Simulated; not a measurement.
# Au4Se8Na4S, PBE: a self-consistent calculation at fixed positions

Program: an electronic-structure code (development build), plane waves with its own PAW datasets. The cell is a crystal's, with a point defect. It was generated, and needn't be a real material.

## Input

Lengths are in Å, energies in eV and positions fractional. Keys for the starting density, mixing and convergence are left out.

```yaml
crystal:
  lattice:
    - [6.978167, -0.144132, -0.028607]
    - [-0.172644, 8.476793, -0.089581]
    - [-1.789666, -0.032988, 6.608663]
  atoms:
    - { symbol: Au, position: [0.218935, 0.634762, 0.001571] }
    - { symbol: Au, position: [0.789808, 0.139615, 0.496594] }
    - { symbol: Au, position: [0.782951, 0.368801, 0.002089] }
    - { symbol: Au, position: [0.221165, 0.869455, 0.509519] }
    - { symbol: Se, position: [0.418734, 0.828629, 0.253078] }
    - { symbol: Se, position: [0.580578, 0.33922, 0.256029] }
    - { symbol: Se, position: [0.581615, 0.167121, 0.743729] }
    - { symbol: Se, position: [0.419414, 0.668048, 0.748495] }
    - { symbol: Na, position: [0.270933, 0.362829, 0.500694] }
    - { symbol: Na, position: [0.732176, 0.868223, 0.011407] }
    - { symbol: Na, position: [0.734721, 0.630521, 0.513847] }
    - { symbol: Na, position: [0.269819, 0.134143, 0.980847] }
    - { symbol: Se, position: [0.972339, 0.570068, 0.213366] }
    - { symbol: Se, position: [0.016428, 0.076308, 0.281364] }
    - { symbol: Se, position: [0.013526, 0.421811, 0.783699] }
    - { symbol: Se, position: [0.975146, 0.91673, 0.711741] }
    - { symbol: S, position: [0.428295, 0.055424, 0.464782] }
kpoints:
  mp_grid: { grid: [3, 2, 3], shift: [0.5, 0.0, 0.0] }
magnetization:
  spin_polarized: false
scf:
  occupations: { method: fermi_dirac }
  lower_state_search: "off"
hamiltonian:
  pseudopotentials: { kind: paw }
  xc: pbe
basis:
  ecutwfc: 420
```

## Result

- Free energy: -103201.4053 eV per cell, -6070.6709 eV per atom (its zero depends on the PAW datasets)
- Energy extrapolated to zero smearing: -103201.2895 eV per cell
- Valence electrons: 246
- k-points at the start of the run: 10
- Spin: not polarised

Electrons near each atom are the smooth valence density's integral over a sphere (radii in Å: Au 1.40, Se 1.40, Na 1.40, S 1.32). The spheres may overlap, only waves up to 11 Å⁻¹ are summed, and the values aren't ionic charges.

| Atom | Electrons |
|---|---|
| Au 1 | 17.95 |
| Au 2 | 17.95 |
| Au 3 | 18.01 |
| Au 4 | 18.14 |
| Se 5 | 15.16 |
| Se 6 | 15.01 |
| Se 7 | 15.36 |
| Se 8 | 15.03 |
| Na 9 | 8.26 |
| Na 10 | 8.26 |
| Na 11 | 8.24 |
| Na 12 | 8.24 |
| Se 13 | 15.10 |
| Se 14 | 15.02 |
| Se 15 | 15.06 |
| Se 16 | 15.02 |
| S 17 | 5.84 |

Long-wave Fourier components of the smooth valence density, as its integral over the cell times exp(-iG·r), in electrons:

| h k l | d, Å | Re | Im |
|---|---|---|---|
| 0 1 0 | 8.470 | 3.39 | -2.08 |
| 1 0 0 | 6.723 | 12.7 | -0.32 |
| 0 0 1 | 6.600 | -6.34 | 0.23 |
| 1 0 -1 | 5.497 | 3.26 | 1.01 |
| 1 -1 0 | 5.386 | -46.7 | -3.70 |
| 0 1 -1 | 5.261 | -35.2 | 2.49 |
| 1 1 0 | 5.154 | 39.1 | -3.66 |
| 0 1 1 | 5.153 | -37.4 | 2.92 |
| 1 -1 -1 | 4.652 | -1.29 | 3.39 |
| 1 1 -1 | 4.571 | 0.76 | 1.13 |
| 0 2 0 | 4.235 | -3.36 | -0.65 |
| 1 0 1 | 4.186 | 5.68 | 2.24 |
| 1 -1 1 | 3.817 | -31.2 | 3.23 |
| 1 1 1 | 3.692 | -32.6 | 0.01 |

This state isn't known to be the ground state.
